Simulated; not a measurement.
# Ge6ZrCo6, PBE: a self-consistent calculation at fixed positions

Program: an electronic-structure code (development build), plane waves with its own PAW datasets. The cell is strained, with displaced atoms. It was generated, and needn't be a real material.

## Input

Lengths are in Å, energies in eV and positions fractional. Keys for the starting density, mixing and convergence are left out.

```yaml
crystal:
  lattice:
    - [2.499632, 4.340179, -0.014052]
    - [-2.522458, 4.353357, -0.008711]
    - [-0.00824, -0.020276, 7.618861]
  atoms:
    - { symbol: Ge, position: [0.352345, 0.320458, 0.991719] }
    - { symbol: Ge, position: [0.678318, 0.643513, 0.992761] }
    - { symbol: Ge, position: [0.991932, 0.015035, 0.328646] }
    - { symbol: Ge, position: [0.021433, 0.018244, 0.653834] }
    - { symbol: Zr, position: [0.011072, 0.984155, 0.017123] }
    - { symbol: Co, position: [0.488397, 0.467712, 0.255892] }
    - { symbol: Co, position: [0.51806, 0.991943, 0.245209] }
    - { symbol: Co, position: [0.997489, 0.503337, 0.232076] }
    - { symbol: Co, position: [0.043842, 0.476877, 0.748261] }
    - { symbol: Co, position: [0.469547, 0.028016, 0.755995] }
    - { symbol: Co, position: [0.513368, 0.506536, 0.744863] }
    - { symbol: Ge, position: [0.319761, 0.326266, 0.510574] }
    - { symbol: Ge, position: [0.673992, 0.67697, 0.502228] }
kpoints:
  mp_grid: { grid: [4, 4, 3], shift: [0.5, 0.0, 0.5] }
magnetization:
  spin_polarized: false
scf:
  occupations: { method: fermi_dirac }
  lower_state_search: "off"
hamiltonian:
  pseudopotentials: { kind: paw }
  xc: pbe
basis:
  ecutwfc: 420
```

## Result

- Free energy: -60713.0233 eV per cell, -4670.2326 eV per atom (its zero depends on the PAW datasets)
- Energy extrapolated to zero smearing: -60712.8800 eV per cell
- Valence electrons: 198
- k-points at the start of the run: 24
- Spin: not polarised

Electrons near each atom are the smooth valence density's integral over a sphere (radii in Å: Ge 1.40, Zr 1.40, Co 1.39). The spheres may overlap, only waves up to 11 Å⁻¹ are summed, and the values aren't ionic charges.

| Atom | Electrons |
|---|---|
| Ge 1 | 13.66 |
| Ge 2 | 13.50 |
| Ge 3 | 13.41 |
| Ge 4 | 13.19 |
| Zr 5 | 10.22 |
| Co 6 | 17.18 |
| Co 7 | 17.18 |
| Co 8 | 17.23 |
| Co 9 | 17.48 |
| Co 10 | 17.46 |
| Co 11 | 17.26 |
| Ge 12 | 13.50 |
| Ge 13 | 13.29 |

Long-wave Fourier components of the smooth valence density, as its integral over the cell times exp(-iG·r), in electrons:

| h k l | d, Å | Re | Im |
|---|---|---|---|
| 0 0 1 | 7.619 | -1.45 | 0.53 |
| 0 1 0 | 4.359 | -20.3 | -8.83 |
| 1 1 0 | 4.347 | -22.9 | 1.47 |
| 1 0 0 | 4.339 | -20.2 | -5.32 |
| 0 0 2 | 3.809 | -42.9 | -5.46 |
| 0 1 -1 | 3.784 | -7.88 | 3.45 |
| 1 1 -1 | 3.784 | -10.0 | 4.16 |
| 0 1 1 | 3.782 | -2.02 | -2.25 |
| 1 0 -1 | 3.778 | -12.3 | 4.04 |
| 1 1 1 | 3.767 | 2.41 | -0.46 |
| 1 0 1 | 3.763 | 4.24 | -1.40 |
| 1 1 -2 | 2.872 | 3.50 | -4.33 |
| 0 1 -2 | 2.869 | 3.17 | 4.80 |
| 1 0 -2 | 2.869 | 6.11 | 10.4 |

This state isn't known to be the ground state.
